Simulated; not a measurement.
# O6NiSr2Mo, revPBE: a self-consistent calculation at fixed positions

Program: an electronic-structure code (development build), plane waves with its own PAW datasets. The cell is strained, with displaced atoms. It was generated, and needn't be a real material.

## Input

Lengths are in Å, energies in eV and positions fractional. Keys for the starting density, mixing and convergence are left out.

```yaml
crystal:
  lattice:
    - [0.004755, 3.872533, 3.862603]
    - [3.852457, 0.017475, 3.849884]
    - [3.863934, 3.87129, 0.005999]
  atoms:
    - { symbol: O, position: [0.745283, 0.243611, 0.231035] }
    - { symbol: O, position: [0.242862, 0.764804, 0.260163] }
    - { symbol: O, position: [0.233954, 0.764557, 0.763369] }
    - { symbol: O, position: [0.746329, 0.239278, 0.739508] }
    - { symbol: O, position: [0.228656, 0.256739, 0.785674] }
    - { symbol: O, position: [0.755778, 0.728267, 0.261959] }
    - { symbol: Ni, position: [0.499652, 0.498721, 0.476131] }
    - { symbol: Sr, position: [0.238303, 0.313907, 0.232922] }
    - { symbol: Sr, position: [0.783959, 0.68881, 0.779993] }
    - { symbol: Mo, position: [0.012431, 0.007033, 0.978259] }
kpoints:
  mp_grid: { grid: [4, 4, 4], shift: [0.0, 0.5, 0.0] }
magnetization:
  spin_polarized: false
scf:
  occupations: { method: fermi_dirac }
  lower_state_search: "off"
hamiltonian:
  pseudopotentials: { kind: paw }
  xc: revpbe
basis:
  ecutwfc: 420
```

## Result

- Free energy: -21319.1458 eV per cell, -2131.9146 eV per atom (its zero depends on the PAW datasets)
- Energy extrapolated to zero smearing: -21319.0670 eV per cell
- Valence electrons: 88
- k-points at the start of the run: 32
- Spin: not polarised

Electrons near each atom are the smooth valence density's integral over a sphere (radii in Å: O 0.95, Ni 1.38, Sr 1.40, Mo 1.40). The spheres may overlap, only waves up to 11 Å⁻¹ are summed, and the values aren't ionic charges.

| Atom | Electrons |
|---|---|
| O 1 | 5.80 |
| O 2 | 5.77 |
| O 3 | 5.84 |
| O 4 | 5.73 |
| O 5 | 5.83 |
| O 6 | 5.73 |
| Ni 7 | 18.57 |
| Sr 8 | 8.16 |
| Sr 9 | 8.18 |
| Mo 10 | 14.17 |

Long-wave Fourier components of the smooth valence density, as its integral over the cell times exp(-iG·r), in electrons:

| h k l | d, Å | Re | Im |
|---|---|---|---|
| 1 1 1 | 4.465 | -4.65 | -2.38 |
| 1 0 0 | 4.458 | -2.04 | -0.77 |
| 0 0 1 | 4.456 | -2.10 | -1.24 |
| 0 1 0 | 4.438 | -9.89 | -0.57 |
| 1 0 1 | 3.863 | 22.6 | 3.55 |
| 0 1 1 | 3.856 | 22.4 | 2.70 |
| 1 1 0 | 3.853 | 22.7 | -0.41 |
| 1 1 2 | 2.735 | 18.9 | 1.16 |
| 2 1 1 | 2.735 | 19.1 | 0.69 |
| 1 0 -1 | 2.728 | 19.5 | -5.40 |
| 1 -1 0 | 2.723 | 18.2 | -1.90 |
| 1 2 1 | 2.723 | 18.2 | 0.90 |
| 0 1 -1 | 2.721 | 18.1 | -4.75 |
| 2 1 2 | 2.334 | -2.08 | -3.14 |

This state isn't known to be the ground state.
